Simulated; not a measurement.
# Co6W2, PBE +U with spin-orbit coupling: a self-consistent calculation at fixed positions

Program: an electronic-structure code (development build), plane waves with its own PAW datasets. The cell is strained, with displaced atoms. It was generated, and needn't be a real material.

## Input

Lengths are in Å, energies in eV and positions fractional. Keys for the starting density, mixing and convergence are left out.

```yaml
crystal:
  lattice:
    - [2.50587, 4.247679, -0.011936]
    - [-2.65449, 4.333485, 0.014195]
    - [-0.021027, 0.001049, 4.241351]
  atoms:
    - { symbol: Co, position: [0.801995, 0.851252, 0.26102], spin: 3, spin_axis: [-0.00496, 0.00025, 0.99999] }
    - { symbol: Co, position: [0.144619, 0.67759, 0.765514], spin: 3, spin_axis: [-0.00496, 0.00025, 0.99999] }
    - { symbol: Co, position: [0.32588, 0.854517, 0.230691], spin: 3, spin_axis: [-0.00496, 0.00025, 0.99999] }
    - { symbol: Co, position: [0.139464, 0.179323, 0.756847], spin: 3, spin_axis: [-0.00496, 0.00025, 0.99999] }
    - { symbol: Co, position: [0.864047, 0.326882, 0.238121], spin: 3, spin_axis: [-0.00496, 0.00025, 0.99999] }
    - { symbol: Co, position: [0.669648, 0.162231, 0.739379], spin: 3, spin_axis: [-0.00496, 0.00025, 0.99999] }
    - { symbol: W, position: [0.367278, 0.318119, 0.250994], spin: 1, spin_axis: [-0.00496, 0.00025, 0.99999] }
    - { symbol: W, position: [0.664003, 0.670426, 0.755721], spin: 1, spin_axis: [-0.00496, 0.00025, 0.99999] }
kpoints:
  mp_grid: { grid: [4, 4, 4], shift: [0.5, 0.0, 0.5] }
magnetization:
  noncollinear: true
  spin_orbit: true
scf:
  occupations: { method: methfessel_paxton, width: 0.0554 }
hamiltonian:
  pseudopotentials: { kind: paw_fr }
  xc: pbe
  hubbard:
    projectors: all-electron-ortho-atomic
    sites: [{ species: Co, l: d, u: 4.65, j: 0.86 }]
basis:
  ecutwfc: 420
```

## Result

- Free energy: -51562.1430 eV per cell, -6445.2679 eV per atom (its zero depends on the PAW datasets)
- Energy extrapolated to zero smearing: -51562.1430 eV per cell
- Valence electrons: 130
- k-points at the start of the run: 64
- Spin: spinor wavefunctions
- Total spin moment of the cell: about (0.0, 0.1, 0.0) μB

Electrons near each atom are the smooth valence density's integral over a sphere (radii in Å: Co 1.39, W 1.40). The spheres may overlap, only waves up to 11 Å⁻¹ are summed, and the values aren't ionic charges. The spin moments are the program's own, under a smooth weight round each atom that overlaps its neighbours', so an atom can show some of a neighbour's spin and they needn't add up to the total.

| Atom | Electrons | Spin moment (x, y, z), μB |
|---|---|---|
| Co 1 | 17.34 | -0.98, 1.13, -0.21 |
| Co 2 | 17.18 | 1.01, -1.21, 0.19 |
| Co 3 | 17.19 | -1.04, 1.24, -0.16 |
| Co 4 | 17.24 | 0.97, -1.08, 0.17 |
| Co 5 | 17.28 | 0.89, -1.22, 0.14 |
| Co 6 | 17.31 | -0.90, 1.23, -0.12 |
| W 7 | 12.80 | 0.04, -0.02, 0.01 |
| W 8 | 12.86 | -0.02, 0.05, -0.01 |

Eigenvalues of the Hubbard occupation matrices (spin and orbital together):

- Co 1 3d: 0.23 0.23 0.83 0.87 0.89 0.90 0.92 0.94 0.97 0.97
- Co 2 3d: 0.16 0.17 0.86 0.88 0.91 0.91 0.94 0.94 0.96 0.97
- Co 3 3d: 0.15 0.17 0.86 0.89 0.90 0.91 0.94 0.95 0.96 0.97
- Co 4 3d: 0.20 0.24 0.84 0.88 0.90 0.90 0.92 0.94 0.97 0.97
- Co 5 3d: 0.18 0.19 0.87 0.90 0.91 0.91 0.92 0.93 0.96 0.97
- Co 6 3d: 0.18 0.20 0.87 0.89 0.89 0.91 0.92 0.93 0.96 0.97

Long-wave Fourier components of the smooth valence density, as its integral over the cell times exp(-iG·r), in electrons:

| h k l | d, Å | Re | Im |
|---|---|---|---|
| 0 1 0 | 4.488 | 9.24 | -2.49 |
| 1 0 0 | 4.356 | 6.80 | 3.11 |
| 1 1 0 | 4.289 | 1.49 | -1.71 |
| 0 0 1 | 4.241 | 3.20 | 0.07 |
| 0 1 1 | 3.096 | 5.55 | -2.03 |
| 0 1 -1 | 3.069 | -7.41 | 4.63 |
| 1 0 -1 | 3.051 | -6.05 | -7.75 |
| 1 0 1 | 3.026 | 8.17 | 0.99 |
| 1 1 1 | 3.016 | -9.16 | -0.46 |
| 1 1 -1 | 3.015 | 11.7 | -6.33 |
| 1 -1 0 | 2.579 | -11.5 | 3.59 |
| 1 2 0 | 2.537 | -11.4 | -0.88 |
| 2 1 0 | 2.465 | -11.6 | -8.78 |
| 0 2 0 | 2.244 | -35.2 | 2.62 |

This state isn't known to be the ground state.
